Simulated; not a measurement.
# Ta2B4, PBE: a self-consistent calculation at fixed positions

Program: an electronic-structure code (development build), plane waves with its own PAW datasets. The cell is a known structure type with other elements put in, at an estimated volume. It was generated, and needn't be a real material.

## Input

Lengths are in Å, energies in eV and positions fractional. Keys for the starting density, mixing and convergence are left out.

```yaml
crystal:
  lattice:
    - [0.0, 3.190909, 0.0]
    - [3.190909, 0.0, 0.0]
    - [1.595455, 1.595455, -5.523502]
  atoms:
    - { symbol: Ta, position: [0.0, 0.0, 0.0] }
    - { symbol: Ta, position: [0.75, 0.25, 0.5] }
    - { symbol: B, position: [0.417, 0.417, 0.166] }
    - { symbol: B, position: [0.167, 0.667, 0.666] }
    - { symbol: B, position: [0.333, 0.833, 0.334] }
    - { symbol: B, position: [0.583, 0.583, 0.834] }
kpoints:
  mp_grid: { grid: [6, 6, 3], shift: [0.0, 0.0, 0.0] }
magnetization:
  spin_polarized: false
scf:
  occupations: { method: fermi_dirac, width: 0.0214 }
  lower_state_search: "off"
hamiltonian:
  pseudopotentials: { kind: paw }
  xc: pbe
basis:
  ecutwfc: 420
```

## Result

- Free energy: -20491.9731 eV per cell, -3415.3289 eV per atom (its zero depends on the PAW datasets)
- Energy extrapolated to zero smearing: -20491.9724 eV per cell
- Valence electrons: 38
- k-points at the start of the run: 34
- Spin: not polarised

Electrons near each atom are the smooth valence density's integral over a sphere (radii in Å: Ta 1.40, B 1.15). The spheres may overlap, only waves up to 11 Å⁻¹ are summed, and the values aren't ionic charges.

| Atom | Electrons |
|---|---|
| Ta 1 | 11.58 |
| Ta 2 | 11.58 |
| B 3 | 3.33 |
| B 4 | 3.33 |
| B 5 | 3.33 |
| B 6 | 3.33 |

Long-wave Fourier components of the smooth valence density, as the integral over the cell of the density times exp(-iG·r), in electrons:

| h k l | d, Å | Re | Im |
|---|---|---|---|
| 0 1 0 | 3.066 | 4.25 | -4.25 |
| 0 1 1 | 3.066 | 4.25 | 4.25 |
| 1 0 0 | 3.066 | 4.25 | 4.25 |
| 1 0 1 | 3.066 | 4.25 | -4.25 |
| 0 0 2 | 2.762 | 9.40 | 0.00 |
| 0 1 2 | 2.412 | 4.82 | -4.82 |
| 0 1 -1 | 2.412 | 4.83 | 4.83 |
| 1 0 2 | 2.412 | 4.82 | 4.82 |
| 1 0 -1 | 2.412 | 4.83 | -4.83 |
| 1 1 0 | 2.089 | 8.73 | 0.00 |
| 1 1 2 | 2.089 | 8.72 | 0.00 |
| 1 -1 1 | 2.089 | 8.72 | 0.00 |
| 1 -1 -1 | 2.089 | 8.72 | 0.00 |
| 0 1 3 | 1.817 | 3.32 | 3.32 |

This state isn't known to be the ground state.
